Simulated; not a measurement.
# Sr4Bi2H4Ti2Fe2, r2SCAN: a self-consistent calculation at fixed positions

Program: an electronic-structure code (development build), plane waves with its own PAW datasets. The cell is a stack of two films. It was generated, and needn't be a real material.

## Input

Lengths are in Å, energies in eV and positions fractional. Keys for the starting density, mixing and convergence are left out.

```yaml
crystal:
  lattice:
    - [4.78256, 0.089452, 0.141768]
    - [-0.194686, 4.682902, -0.065728]
    - [0.378914, -0.153935, 12.663654]
  atoms:
    - { symbol: Sr, position: [0.548497, 0.464921, 0.369454] }
    - { symbol: Sr, position: [0.079031, 0.947511, 0.363678] }
    - { symbol: Sr, position: [0.610505, 0.987155, 0.622927] }
    - { symbol: Sr, position: [0.604663, 0.015219, 0.110341] }
    - { symbol: Bi, position: [0.093041, 0.500568, 0.148681] }
    - { symbol: Bi, position: [0.107725, 0.432337, 0.553218] }
    - { symbol: H, position: [0.48778, 0.884395, 0.805507] }
    - { symbol: Ti, position: [0.72324, 0.112086, 0.925234] }
    - { symbol: Ti, position: [0.20697, 0.657137, 0.94177] }
    - { symbol: H, position: [0.007526, 0.885719, 0.811267] }
    - { symbol: H, position: [0.496731, 0.395632, 0.907498] }
    - { symbol: H, position: [0.969614, 0.357417, 0.815087] }
    - { symbol: Fe, position: [0.694517, 0.618611, 0.820391] }
    - { symbol: Fe, position: [0.292493, 0.157059, 0.822132] }
kpoints:
  mp_grid: { grid: [4, 4, 2], shift: [0.5, 0.5, 0.5] }
magnetization:
  spin_polarized: false
scf:
  occupations: { method: cold, width: 0.1765 }
  lower_state_search: "off"
hamiltonian:
  pseudopotentials: { kind: paw }
  xc: r2scan
basis:
  ecutwfc: 500
```

## Result

- Free energy: -53085.0154 eV per cell, -3791.7868 eV per atom (its zero depends on the PAW datasets)
- Energy extrapolated to zero smearing: -53085.0026 eV per cell
- Valence electrons: 130
- k-points at the start of the run: 16
- Spin: not polarised

Electrons near each atom are the smooth valence density's integral over a sphere (radii in Å: Sr 1.40, Bi 1.40, H 0.66, Ti 1.40, Fe 1.40). The spheres may overlap, only waves up to 11 Å⁻¹ are summed, and the values aren't ionic charges.

| Atom | Electrons |
|---|---|
| Sr 1 | 8.14 |
| Sr 2 | 8.13 |
| Sr 3 | 8.05 |
| Sr 4 | 8.22 |
| Bi 5 | 13.06 |
| Bi 6 | 13.06 |
| H 7 | 0.76 |
| Ti 8 | 11.03 |
| Ti 9 | 10.67 |
| H 10 | 0.64 |
| H 11 | 0.75 |
| H 12 | 0.66 |
| Fe 13 | 15.78 |
| Fe 14 | 15.83 |

Long-wave Fourier components of the smooth valence density, as its integral over the cell times exp(-iG·r), in electrons:

| h k l | d, Å | Re | Im |
|---|---|---|---|
| 0 0 1 | 12.644 | 19.5 | 20.6 |
| 0 0 2 | 6.322 | 0.29 | 21.0 |
| 1 0 0 | 4.776 | -0.46 | -6.14 |
| 0 1 0 | 4.684 | -8.57 | -4.47 |
| 1 0 1 | 4.557 | -10.4 | -8.23 |
| 0 1 -1 | 4.431 | 0.92 | -1.65 |
| 1 0 -1 | 4.384 | -1.00 | 14.8 |
| 0 1 1 | 4.356 | 6.86 | 8.81 |
| 0 0 3 | 4.215 | -27.2 | 8.00 |
| 1 0 2 | 3.923 | 5.65 | -13.8 |
| 0 1 -2 | 3.812 | -0.61 | -4.66 |
| 0 1 2 | 3.718 | -3.67 | 2.72 |
| 1 0 -2 | 3.708 | 9.01 | 6.59 |
| 1 -1 0 | 3.381 | -6.44 | 5.70 |

This state isn't known to be the ground state.
